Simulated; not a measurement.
# EuSi2Ir2, r2SCAN: a self-consistent calculation at fixed positions

Program: an electronic-structure code (development build), plane waves with its own PAW datasets. The cell is a crystal's, with a point defect. It was generated, and needn't be a real material.

## Input

Lengths are in Å, energies in eV and positions fractional. Keys for the starting density, mixing and convergence are left out.

```yaml
crystal:
  lattice:
    - [0.014299, 3.937841, 0.043957]
    - [3.992207, 0.014299, -0.062707]
    - [2.081044, 1.92154, -4.96628]
  atoms:
    - { symbol: Eu, position: [0.982406, 0.990289, 0.99152] }
    - { symbol: Si, position: [0.349049, 0.356527, 0.273934] }
    - { symbol: Ir, position: [0.600592, 0.590214, 0.768644] }
    - { symbol: Si, position: [0.718957, 0.216661, 0.512383] }
    - { symbol: Ir, position: [0.245151, 0.77263, 0.491163] }
kpoints:
  mp_grid: { grid: [5, 5, 4], shift: [0.0, 0.0, 0.5] }
magnetization:
  spin_polarized: false
scf:
  occupations: { method: fermi_dirac }
  lower_state_search: standard
hamiltonian:
  pseudopotentials: { kind: paw }
  xc: r2scan
basis:
  ecutwfc: 500
```

## Result

- Free energy: -33950.1797 eV per cell, -6790.0359 eV per atom (its zero depends on the PAW datasets)
- Energy extrapolated to zero smearing: -33950.1161 eV per cell
- Valence electrons: 59
- k-points at the start of the run: 50
- Spin: not polarised

Electrons near each atom are the smooth valence density's integral over a sphere (radii in Å: Eu 1.40, Si 1.40, Ir 1.40). The spheres may overlap, only waves up to 11 Å⁻¹ are summed, and the values aren't ionic charges.

| Atom | Electrons |
|---|---|
| Eu 1 | 14.85 |
| Si 2 | 4.44 |
| Ir 3 | 16.64 |
| Si 4 | 4.11 |
| Ir 5 | 16.71 |

Long-wave Fourier components of the smooth valence density, as its integral over the cell times exp(-iG·r), in electrons:

| h k l | d, Å | Re | Im |
|---|---|---|---|
| 0 0 1 | 4.954 | -1.72 | 11.4 |
| 0 1 1 | 3.743 | 1.26 | -16.8 |
| 1 0 0 | 3.687 | 0.61 | -3.35 |
| 0 1 0 | 3.662 | 2.24 | 15.7 |
| 1 0 1 | 3.631 | 0.95 | 4.47 |
| 1 1 1 | 2.814 | 8.47 | 4.75 |
| 1 -1 0 | 2.792 | 8.98 | -1.77 |
| 0 1 2 | 2.585 | 14.8 | 3.47 |
| 1 0 -1 | 2.559 | 13.3 | 15.3 |
| 0 1 -1 | 2.506 | 10.2 | -0.30 |
| 1 0 2 | 2.503 | 14.7 | -11.7 |
| 0 0 2 | 2.477 | 7.92 | 3.79 |
| 1 -1 -1 | 2.473 | 16.6 | -6.52 |
| 1 1 2 | 2.453 | 14.7 | 9.57 |

This state isn't known to be the ground state.
